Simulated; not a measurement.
# Pb2Ni3S2, r2SCAN +U: a self-consistent calculation at fixed positions

Program: an electronic-structure code (development build), plane waves with its own PAW datasets. The cell is strained, with displaced atoms. It was generated, and needn't be a real material.

## Input

Lengths are in Å, energies in eV and positions fractional. Keys for the starting density, mixing and convergence are left out.

```yaml
crystal:
  lattice:
    - [2.504824, -1.819209, -4.352895]
    - [-0.157011, 3.378717, -4.357223]
    - [2.840829, 1.8319, 4.554169]
  atoms:
    - { symbol: Pb, position: [0.029011, 0.998059, 0.038216] }
    - { symbol: Pb, position: [0.504899, 0.467798, 0.525209] }
    - { symbol: Ni, position: [0.48735, 0.938364, 0.435246] }
    - { symbol: Ni, position: [0.957126, 0.523155, 0.444477] }
    - { symbol: Ni, position: [0.995401, 0.008936, 0.515515] }
    - { symbol: S, position: [0.307674, 0.270207, 0.809808] }
    - { symbol: S, position: [0.687386, 0.716835, 0.118484] }
kpoints:
  mp_grid: { grid: [4, 4, 4], shift: [0.5, 0.0, 0.0] }
magnetization:
  spin_polarized: true
scf:
  occupations: { method: fermi_dirac }
hamiltonian:
  pseudopotentials: { kind: paw }
  xc: r2scan
  hubbard:
    projectors: all-electron-ortho-atomic
    sites: [{ species: Ni, l: d, u_eff: 3.87 }]
basis:
  ecutwfc: 500
```

## Result

- Free energy: -43185.5727 eV per cell, -6169.3675 eV per atom (its zero depends on the PAW datasets)
- Energy extrapolated to zero smearing: -43185.5467 eV per cell
- Valence electrons: 94
- k-points at the start of the run: 32
- Spin: collinear
- Total spin moment of the cell: about 0.4 μB

Electrons near each atom are the smooth valence density's integral over a sphere (radii in Å: Pb 1.40, Ni 1.38, S 1.32). The spheres may overlap, only waves up to 11 Å⁻¹ are summed, and the values aren't ionic charges. The spin moments are the program's own, from other spheres that don't overlap.

| Atom | Electrons | Spin moment, μB |
|---|---|---|
| Pb 1 | 12.08 | 0.00 |
| Pb 2 | 12.06 | -0.02 |
| Ni 3 | 18.03 | -0.51 |
| Ni 4 | 17.96 | 0.50 |
| Ni 5 | 17.87 | 0.63 |
| S 6 | 5.44 | -0.05 |
| S 7 | 5.63 | -0.03 |

Long-wave Fourier components of the smooth valence density, as its integral over the cell times exp(-iG·r), in electrons:

| h k l | d, Å | Re | Im |
|---|---|---|---|
| 0 1 0 | 4.778 | 13.7 | 5.39 |
| 0 0 1 | 4.596 | -40.7 | -9.90 |
| 1 1 -1 | 4.410 | 15.4 | -6.12 |
| 1 0 0 | 4.397 | 11.9 | 1.77 |
| 1 0 -1 | 4.168 | -4.14 | -2.32 |
| 0 1 -1 | 3.946 | -5.74 | -0.68 |
| 1 1 0 | 3.714 | -1.42 | -9.27 |
| 0 1 1 | 2.910 | 8.15 | -5.18 |
| 1 -1 0 | 2.904 | 7.12 | -3.39 |
| 1 1 -2 | 2.828 | 5.73 | 18.0 |
| 1 2 -1 | 2.743 | 3.47 | 13.6 |
| 1 0 1 | 2.667 | 2.63 | -3.84 |
| 2 1 -1 | 2.653 | 3.86 | -1.96 |
| 1 -1 -1 | 2.571 | 11.2 | -9.38 |

This state isn't known to be the ground state.
